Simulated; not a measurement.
# RuCl2, a composed functional: a self-consistent calculation at fixed positions

Program: an electronic-structure code (development build), plane waves with its own PAW datasets. The cell is a known structure type with other elements put in, at an estimated volume. It was generated, and needn't be a real material.

## Input

Lengths are in Å, energies in eV and positions fractional. Keys for the starting density, mixing and convergence are left out.

```yaml
crystal:
  lattice:
    - [1.030383, -3.431189, 0.0]
    - [0.0, 1.870302, -3.05561]
    - [6.228139, 0.0, 0.0]
  atoms:
    - { symbol: Ru, position: [0.0, 0.0, 0.0], spin: 2.0 }
    - { symbol: Cl, position: [0.5, 0.75, 0.75] }
    - { symbol: Cl, position: [0.5, 0.25, 0.25] }
kpoints:
  mp_grid: { grid: [4, 4, 2], shift: [0, 0, 0] }
magnetization:
  spin_polarized: true
scf:
  occupations: { method: fermi_dirac }
hamiltonian:
  pseudopotentials: { kind: paw }
  xc: { exchange: pbe, correlation: pbe, exx: { coeff: 0.188 } }
basis:
  ecutwfc: 420
```

## Result

The hybrid ran on the mesh above. Its free energy and density were then corrected to a 6×6×3 mesh, by adding the change that a PBE run showed between the two meshes.

- Free energy: -8040.9114 eV per cell, -2680.3038 eV per atom (its zero depends on the PAW datasets)
- Valence electrons: 30
- k-points at the start of the run: 14
- Spin: collinear, with every site's spin moment under 0.01 μB

Electrons near each atom are the smooth valence density's integral over a sphere (radii in Å: Ru 1.40, Cl 1.28). The spheres may overlap, only waves up to 11 Å⁻¹ are summed, and the values aren't ionic charges.

| Atom | Electrons |
|---|---|
| Ru 1 | 14.80 |
| Cl 2 | 6.21 |
| Cl 3 | 6.21 |

Long-wave Fourier components of the smooth valence density, as its integral over the cell times exp(-iG·r), in electrons:

| h k l | d, Å | Re | Im |
|---|---|---|---|
| 0 0 1 | 5.875 | 13.8 | 0.00 |
| 0 1 0 | 3.056 | 9.76 | 0.00 |
| 1 0 1 | 3.056 | 9.76 | 0.00 |
| 1 -1 0 | 3.056 | 9.76 | 0.00 |
| 0 0 2 | 2.937 | 2.78 | 0.00 |
| 0 1 1 | 2.926 | 2.72 | 0.00 |
| 1 0 0 | 2.926 | 2.72 | 0.00 |
| 1 -1 1 | 2.926 | 2.72 | 0.00 |
| 0 1 -1 | 2.537 | 13.2 | 0.00 |
| 1 0 2 | 2.537 | 13.2 | 0.00 |
| 1 -1 -1 | 2.537 | 13.2 | 0.00 |
| 0 1 2 | 2.329 | 7.28 | 0.00 |
| 1 0 -1 | 2.329 | 7.28 | 0.00 |
| 1 -1 2 | 2.329 | 7.28 | 0.00 |

This state isn't known to be the ground state.
